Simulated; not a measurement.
# NH3, r2SCAN: a self-consistent calculation at fixed positions

Program: an electronic-structure code (development build), plane waves with its own PAW datasets. The system is an isolated atom, molecule or cluster in a periodic box.

## Input

Lengths are in Å, energies in eV and positions fractional. Keys for the starting density, mixing and convergence are left out.

```yaml
crystal:
  lattice:
    - [9.165524, 0.0, 0.0]
    - [0.0, 9.547876, 0.0]
    - [0.0, 0.0, 9.090019]
  atoms:
    - { symbol: "N", position: [0.544754149, 0.511379375, 0.485654561] }
    - { symbol: H, position: [0.563492663, 0.419027075, 0.525566665] }
    - { symbol: H, position: [0.436507337, 0.497476832, 0.440133155] }
    - { symbol: H, position: [0.532753274, 0.580972925, 0.559866845] }
kpoints:
  mp_grid: { grid: [1, 1, 1], shift: [0.0, 0.0, 0.0] }
magnetization:
  spin_polarized: false
scf:
  occupations: { method: gaussian, width: 0.0251 }
  lower_state_search: "off"
hamiltonian:
  pseudopotentials: { kind: paw }
  xc: r2scan
basis:
  ecutwfc: 500
```

## Result

- Free energy: -433.3984 eV per cell, -108.3496 eV per atom (its zero depends on the PAW datasets)
- Energy extrapolated to zero smearing: -433.3984 eV per cell
- Valence electrons: 8
- k-points at the start of the run: 1
- Spin: not polarised

Electrons near each atom are the smooth valence density's integral over a sphere (radii in Å: N 1.02, H 0.66). The spheres may overlap, only waves up to 11 Å⁻¹ are summed, and the values aren't ionic charges.

| Atom | Electrons |
|---|---|
| N 1 | 5.51 |
| H 2 | 1.06 |
| H 3 | 0.86 |
| H 4 | 1.09 |

Long-wave Fourier components of the smooth valence density, as its integral over the cell times exp(-iG·r), in electrons:

| h k l | d, Å | Re | Im |
|---|---|---|---|
| 0 1 0 | 9.548 | -7.46 | 0.38 |
| 1 0 0 | 9.165 | -7.26 | 1.65 |
| 0 0 1 | 9.090 | -7.45 | -0.41 |
| 1 1 0 | 6.612 | 6.71 | -1.89 |
| 1 -1 0 | 6.612 | 6.84 | -1.16 |
| 0 1 1 | 6.583 | 6.95 | 0.08 |
| 0 1 -1 | 6.583 | 6.97 | -0.76 |
| 1 0 1 | 6.454 | 6.76 | -1.22 |
| 1 0 -1 | 6.454 | 6.77 | -1.90 |
| 1 1 1 | 5.347 | -6.25 | 1.42 |
| 1 1 -1 | 5.347 | -6.29 | 2.11 |
| 1 -1 1 | 5.347 | -6.40 | 0.74 |
| 1 -1 -1 | 5.347 | -6.37 | 1.50 |
| 0 2 0 | 4.774 | 6.08 | -0.66 |

This state isn't known to be the ground state.
